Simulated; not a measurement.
# Ge3Yb3Ag3, a composed functional: a self-consistent calculation at fixed positions

Program: an electronic-structure code (development build), plane waves with its own PAW datasets. The cell matches entry 8103393 of the Crystallography Open Database, at 1.004 times its volume per atom.

## Input

Lengths are in Å, energies in eV and positions fractional. Keys for the starting density, mixing and convergence are left out.

```yaml
crystal:
  lattice:
    - [7.0629761, 0.0, 0.0]
    - [-3.53148805, 6.11671918, 0.0]
    - [0.0, 0.0, 4.14490658]
  atoms:
    - { symbol: Ge, position: [0.0, 0.0, 0.0] }
    - { symbol: Yb, position: [0.58159, 0.0, 0.0] }
    - { symbol: Yb, position: [0.41841, 0.41841, 0.0] }
    - { symbol: Yb, position: [0.0, 0.58159, 0.0] }
    - { symbol: Ge, position: [0.3333, 0.6667, 0.5] }
    - { symbol: Ge, position: [0.6667, 0.3333, 0.5] }
    - { symbol: Ag, position: [0.25011, 0.0, 0.5] }
    - { symbol: Ag, position: [0.74989, 0.74989, 0.5] }
    - { symbol: Ag, position: [0.0, 0.25011, 0.5] }
kpoints:
  mp_grid: { grid: [3, 3, 4], shift: [0.0, 0.0, 0.5] }
magnetization:
  spin_polarized: false
scf:
  occupations: { method: gaussian, width: 0.1326 }
  lower_state_search: "off"
hamiltonian:
  pseudopotentials: { kind: paw }
  xc: { exchange: { rpbe: 0.77, rpw86: 0.23 }, correlation: lyp }
basis:
  ecutwfc: 420
```

## Result

- Free energy: -77164.4690 eV per cell, -8573.8299 eV per atom (its zero depends on the PAW datasets)
- Energy extrapolated to zero smearing: -77164.4278 eV per cell
- Valence electrons: 171
- k-points at the start of the run: 8
- Spin: not polarised

Electrons near each atom are the smooth valence density's integral over a sphere (radii in Å: Ge 1.40, Yb 1.40, Ag 1.40). The spheres may overlap, only waves up to 11 Å⁻¹ are summed, and the values aren't ionic charges.

| Atom | Electrons |
|---|---|
| Ge 1 | 13.04 |
| Yb 2 | 22.10 |
| Yb 3 | 22.10 |
| Yb 4 | 22.10 |
| Ge 5 | 13.13 |
| Ge 6 | 13.13 |
| Ag 7 | 18.23 |
| Ag 8 | 18.23 |
| Ag 9 | 18.23 |

Long-wave Fourier components of the smooth valence density, as its integral over the cell times exp(-iG·r), in electrons:

| h k l | d, Å | Re | Im |
|---|---|---|---|
| 0 1 0 | 6.117 | 1.04 | 0.00 |
| 1 0 0 | 6.117 | 1.04 | 0.00 |
| 1 -1 0 | 6.117 | 1.02 | 0.00 |
| 0 0 1 | 4.145 | 0.79 | 0.00 |
| 1 1 0 | 3.531 | -4.09 | 4.83 |
| 1 -2 0 | 3.531 | -4.09 | 4.83 |
| 2 -1 0 | 3.531 | -4.09 | -4.83 |
| 0 1 1 | 3.431 | -6.00 | 0.00 |
| 0 1 -1 | 3.431 | -6.00 | 0.00 |
| 1 0 1 | 3.431 | -6.00 | 0.00 |
| 1 0 -1 | 3.431 | -6.00 | 0.00 |
| 1 -1 1 | 3.431 | -5.99 | 0.00 |
| 1 -1 -1 | 3.431 | -5.99 | 0.00 |
| 0 2 0 | 3.058 | 20.9 | 0.00 |

This state isn't known to be the ground state.
